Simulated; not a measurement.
# GaSe, r2SCAN: a self-consistent calculation at fixed positions

Program: an electronic-structure code (development build), plane waves with its own PAW datasets. The cell is a known structure type with other elements put in, at an estimated volume. It was generated, and needn't be a real material.

## Input

Lengths are in Å, energies in eV and positions fractional. Keys for the starting density, mixing and convergence are left out.

```yaml
crystal:
  lattice:
    - [0.0, 2.78419, 2.78419]
    - [2.78419, 0.0, 2.78419]
    - [2.78419, 2.78419, 0.0]
  atoms:
    - { symbol: Ga, position: [0.0, 0.0, 0.0] }
    - { symbol: Se, position: [0.25, 0.25, 0.25] }
kpoints:
  mp_grid: { grid: [6, 6, 6], shift: [0.0, 0.0, 0.0] }
magnetization:
  spin_polarized: false
scf:
  occupations: { method: fermi_dirac, width: 0.0116 }
  lower_state_search: "off"
hamiltonian:
  pseudopotentials: { kind: paw }
  xc: r2scan
basis:
  ecutwfc: 500
```

## Result

- Free energy: -9268.2323 eV per cell, -4634.1161 eV per atom (its zero depends on the PAW datasets)
- Energy extrapolated to zero smearing: -9268.2314 eV per cell
- Valence electrons: 29
- k-points at the start of the run: 16
- Spin: not polarised

Electrons near each atom are the smooth valence density's integral over a sphere (radii in Å: Ga 1.40, Se 1.40). The spheres may overlap, only waves up to 11 Å⁻¹ are summed, and the values aren't ionic charges.

| Atom | Electrons |
|---|---|
| Ga 1 | 12.20 |
| Se 2 | 15.22 |

Long-wave Fourier components of the smooth valence density, as the integral over the cell of the density times exp(-iG·r), in electrons:

| h k l | d, Å | Re | Im |
|---|---|---|---|
| 1 1 1 | 3.215 | 9.39 | 11.4 |
| 0 0 1 | 3.215 | 9.39 | -11.4 |
| 0 1 0 | 3.215 | 9.39 | -11.4 |
| 1 0 0 | 3.215 | 9.39 | -11.4 |
| 0 1 1 | 2.784 | -1.64 | 0.00 |
| 1 0 1 | 2.784 | -1.64 | 0.00 |
| 1 1 0 | 2.784 | -1.64 | 0.00 |
| 1 2 1 | 1.969 | 14.5 | 0.00 |
| 2 1 1 | 1.969 | 14.5 | 0.00 |
| 0 1 -1 | 1.969 | 14.5 | 0.00 |
| 1 0 -1 | 1.969 | 14.5 | 0.00 |
| 1 1 2 | 1.969 | 14.5 | 0.00 |
| 1 -1 0 | 1.969 | 14.5 | 0.00 |
| 0 1 2 | 1.679 | 5.97 | 6.40 |

This state isn't known to be the ground state.
